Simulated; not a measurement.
# Ta2Na2F6, r2SCAN: a self-consistent calculation at fixed positions

Program: an electronic-structure code (development build), plane waves with its own PAW datasets. The cell is a slab in vacuum. It was generated, and needn't be a real material.

## Input

Lengths are in Å, energies in eV and positions fractional. Keys for the starting density, mixing and convergence are left out.

```yaml
crystal:
  lattice:
    - [5.866482, 0.0, 0.0]
    - [-0.033585, -4.219308, 0.0]
    - [0.0, 0.0, 13.420293]
  atoms:
    - { symbol: Ta, position: [0.998112, 0.017694, 0.172538] }
    - { symbol: Ta, position: [0.497271, 0.998846, 0.389303] }
    - { symbol: Na, position: [0.99249, 0.526489, 0.391912] }
    - { symbol: Na, position: [0.499696, 0.491765, 0.16467] }
    - { symbol: F, position: [0.028593, 0.507767, 0.154587] }
    - { symbol: F, position: [0.489283, 0.500863, 0.392167] }
    - { symbol: F, position: [0.285962, 0.986906, 0.086904] }
    - { symbol: F, position: [0.237921, 0.987863, 0.296057] }
    - { symbol: F, position: [0.748541, 0.038811, 0.279752] }
    - { symbol: F, position: [0.791102, 0.977447, 0.044373] }
kpoints:
  mp_grid: { grid: [3, 4, 1], shift: [0.0, 0.5, 0.0] }
magnetization:
  spin_polarized: false
scf:
  occupations: { method: fermi_dirac }
  lower_state_search: "off"
hamiltonian:
  pseudopotentials: { kind: paw }
  xc: r2scan
basis:
  ecutwfc: 500
```

## Result

- Free energy: -27724.2272 eV per cell, -2772.4227 eV per atom (its zero depends on the PAW datasets)
- Energy extrapolated to zero smearing: -27724.0645 eV per cell
- Valence electrons: 86
- k-points at the start of the run: 6
- Spin: not polarised

Electrons near each atom are the smooth valence density's integral over a sphere (radii in Å: Ta 1.40, Na 1.40, F 0.96). The spheres may overlap, only waves up to 11 Å⁻¹ are summed, and the values aren't ionic charges.

| Atom | Electrons |
|---|---|
| Ta 1 | 11.21 |
| Ta 2 | 11.23 |
| Na 3 | 8.18 |
| Na 4 | 8.10 |
| F 5 | 6.75 |
| F 6 | 6.75 |
| F 7 | 6.71 |
| F 8 | 6.79 |
| F 9 | 6.78 |
| F 10 | 6.67 |

Long-wave Fourier components of the smooth valence density, as its integral over the cell times exp(-iG·r), in electrons:

| h k l | d, Å | Re | Im |
|---|---|---|---|
| 0 0 1 | 13.420 | 1.82 | -60.7 |
| 0 0 2 | 6.710 | -10.1 | -0.48 |
| 1 0 0 | 5.866 | 0.53 | -1.29 |
| 1 0 1 | 5.375 | 8.78 | -1.10 |
| 1 0 -1 | 5.375 | 13.6 | 2.81 |
| 0 0 3 | 4.473 | 0.06 | -22.6 |
| 1 0 2 | 4.417 | -6.66 | -11.4 |
| 1 0 -2 | 4.417 | -2.77 | 15.6 |
| 0 1 0 | 4.219 | 15.3 | 0.68 |
| 0 1 1 | 4.025 | 8.23 | -9.87 |
| 0 1 -1 | 4.025 | 9.33 | 9.80 |
| 0 1 2 | 3.572 | -3.35 | 0.04 |
| 0 1 -2 | 3.572 | -1.66 | 5.28 |
| 1 0 3 | 3.557 | -11.1 | 9.66 |

This state isn't known to be the ground state.
